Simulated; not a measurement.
# ThCl6Cs2, a composed functional: a self-consistent calculation at fixed positions

Program: an electronic-structure code (development build), plane waves with its own PAW datasets. The cell matches entry 2310668 of the Crystallography Open Database, at 1.019 times its volume per atom.

## Input

Lengths are in Å, energies in eV and positions fractional. Keys for the starting density, mixing and convergence are left out.

```yaml
crystal:
  lattice:
    - [7.660822, 0.0, 0.0]
    - [-3.830411, 6.634469, 0.0]
    - [0.0, 0.0, 6.07513]
  atoms:
    - { symbol: Th, position: [0.0, 0.0, 0.0] }
    - { symbol: Cl, position: [0.178, 0.822, 0.256] }
    - { symbol: Cl, position: [0.178, 0.356, 0.256] }
    - { symbol: Cl, position: [0.644, 0.822, 0.256] }
    - { symbol: Cl, position: [0.822, 0.178, 0.744] }
    - { symbol: Cl, position: [0.356, 0.178, 0.744] }
    - { symbol: Cl, position: [0.822, 0.644, 0.744] }
    - { symbol: Cs, position: [0.3333, 0.6667, 0.75] }
    - { symbol: Cs, position: [0.6667, 0.3333, 0.25] }
kpoints:
  mp_grid: { grid: [2, 2, 2], shift: [0, 0, 0] }
magnetization:
  spin_polarized: false
scf:
  occupations: { method: fermi_dirac }
hamiltonian:
  pseudopotentials: { kind: paw }
  xc:
    exchange: pbe
    correlation: pbe
    exx: { coeff: 0.485, omega: 0.15 }
basis:
  ecutwfc: 420
```

## Result

The hybrid ran on the mesh above. Its free energy and density were then corrected to a 3×3×3 mesh, by adding the change that a PBE run showed between the two meshes.

- Free energy: -31104.4917 eV per cell, -3456.0546 eV per atom (its zero depends on the PAW datasets)
- Valence electrons: 72
- k-points at the start of the run: 6
- Spin: not polarised

Electrons near each atom are the smooth valence density's integral over a sphere (radii in Å: Th 1.40, Cl 1.28, Cs 1.40). The spheres may overlap, only waves up to 11 Å⁻¹ are summed, and the values aren't ionic charges.

| Atom | Electrons |
|---|---|
| Th 1 | 8.20 |
| Cl 2 | 6.24 |
| Cl 3 | 6.24 |
| Cl 4 | 6.24 |
| Cl 5 | 6.24 |
| Cl 6 | 6.24 |
| Cl 7 | 6.24 |
| Cs 8 | 6.68 |
| Cs 9 | 6.68 |

Long-wave Fourier components of the smooth valence density, as its integral over the cell times exp(-iG·r), in electrons:

| h k l | d, Å | Re | Im |
|---|---|---|---|
| 0 1 0 | 6.635 | 5.16 | 0.00 |
| 1 0 0 | 6.635 | 5.16 | 0.00 |
| 1 -1 0 | 6.635 | 5.15 | 0.00 |
| 0 0 1 | 6.075 | 7.06 | 0.00 |
| 0 1 1 | 4.481 | 7.91 | 0.00 |
| 0 1 -1 | 4.481 | 4.87 | 0.00 |
| 1 0 1 | 4.481 | 4.87 | 0.00 |
| 1 0 -1 | 4.481 | 7.91 | 0.00 |
| 1 -1 1 | 4.481 | 7.91 | 0.00 |
| 1 -1 -1 | 4.481 | 4.87 | 0.00 |
| 1 1 0 | 3.830 | 5.29 | 0.00 |
| 1 -2 0 | 3.830 | 5.29 | 0.00 |
| 2 -1 0 | 3.830 | 5.29 | 0.00 |
| 0 2 0 | 3.317 | -11.1 | 0.00 |

This state isn't known to be the ground state.
